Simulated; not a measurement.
# Ca2CoO6W, PBE: a self-consistent calculation at fixed positions

Program: an electronic-structure code (development build), plane waves with its own PAW datasets. The cell is a known structure type with other elements put in, at an estimated volume. It was generated, and needn't be a real material.

## Input

Lengths are in Å, energies in eV and positions fractional. Keys for the starting density, mixing and convergence are left out.

```yaml
crystal:
  lattice:
    - [0.0, 5.294702, 0.0]
    - [5.294702, 0.0, 0.0]
    - [2.647351, 2.647351, -4.103663]
  atoms:
    - { symbol: Ca, position: [0.75, 0.25, 0.5] }
    - { symbol: Ca, position: [0.25, 0.75, 0.5] }
    - { symbol: Co, position: [0.0, 0.0, 0.0], spin: 3.0 }
    - { symbol: O, position: [0.276, 0.276, 0.448] }
    - { symbol: O, position: [0.724, 0.724, 0.552] }
    - { symbol: W, position: [0.5, 0.5, 0.0], spin: 1.0 }
    - { symbol: O, position: [0.213, 0.289, 0.0] }
    - { symbol: O, position: [0.289, 0.787, 0.0] }
    - { symbol: O, position: [0.787, 0.711, 0.0] }
    - { symbol: O, position: [0.711, 0.213, 0.0] }
kpoints:
  mp_grid: { grid: [4, 4, 5], shift: [0.0, 0.0, 0.5] }
magnetization:
  spin_polarized: true
scf:
  occupations: { method: fermi_dirac }
hamiltonian:
  pseudopotentials: { kind: paw }
  xc: pbe
basis:
  ecutwfc: 420
```

## Result

- Free energy: -22556.4984 eV per cell, -2255.6498 eV per atom (its zero depends on the PAW datasets)
- Energy extrapolated to zero smearing: -22556.4809 eV per cell
- Valence electrons: 87
- k-points at the start of the run: 42
- Spin: collinear
- Total spin moment of the cell: about 1.1 μB

Electrons near each atom are the smooth valence density's integral over a sphere (radii in Å: Ca 1.40, Co 1.39, O 0.95, W 1.40). The spheres may overlap, only waves up to 11 Å⁻¹ are summed, and the values aren't ionic charges. The spin moments are the program's own, from other spheres that don't overlap.

| Atom | Electrons | Spin moment, μB |
|---|---|---|
| Ca 1 | 8.36 | 0.00 |
| Ca 2 | 8.36 | 0.00 |
| Co 3 | 17.38 | 1.00 |
| O 4 | 5.80 | 0.05 |
| O 5 | 5.80 | 0.05 |
| W 6 | 14.16 | 0.00 |
| O 7 | 5.80 | -0.01 |
| O 8 | 5.80 | -0.01 |
| O 9 | 5.80 | -0.01 |
| O 10 | 5.80 | -0.01 |

Long-wave Fourier components of the smooth valence density, as the integral over the cell of the density times exp(-iG·r), in electrons:

| h k l | d, Å | Re | Im |
|---|---|---|---|
| 0 1 0 | 4.449 | 2.74 | 0.00 |
| 0 1 1 | 4.449 | 2.74 | 0.00 |
| 1 0 0 | 4.449 | 2.74 | 0.00 |
| 1 0 1 | 4.449 | 2.74 | 0.00 |
| 0 0 1 | 4.104 | 20.7 | 0.00 |
| 1 1 1 | 3.744 | 18.3 | 0.00 |
| 1 -1 0 | 3.744 | 18.3 | 0.00 |
| 1 1 0 | 2.766 | 19.8 | 0.00 |
| 1 1 2 | 2.766 | 19.8 | 0.00 |
| 1 -1 1 | 2.766 | 19.8 | 0.00 |
| 1 -1 -1 | 2.766 | 19.8 | 0.00 |
| 0 2 1 | 2.647 | 21.6 | 0.00 |
| 2 0 1 | 2.647 | 21.6 | 0.00 |
| 0 1 2 | 2.430 | 9.12 | 0.00 |

This state isn't known to be the ground state.
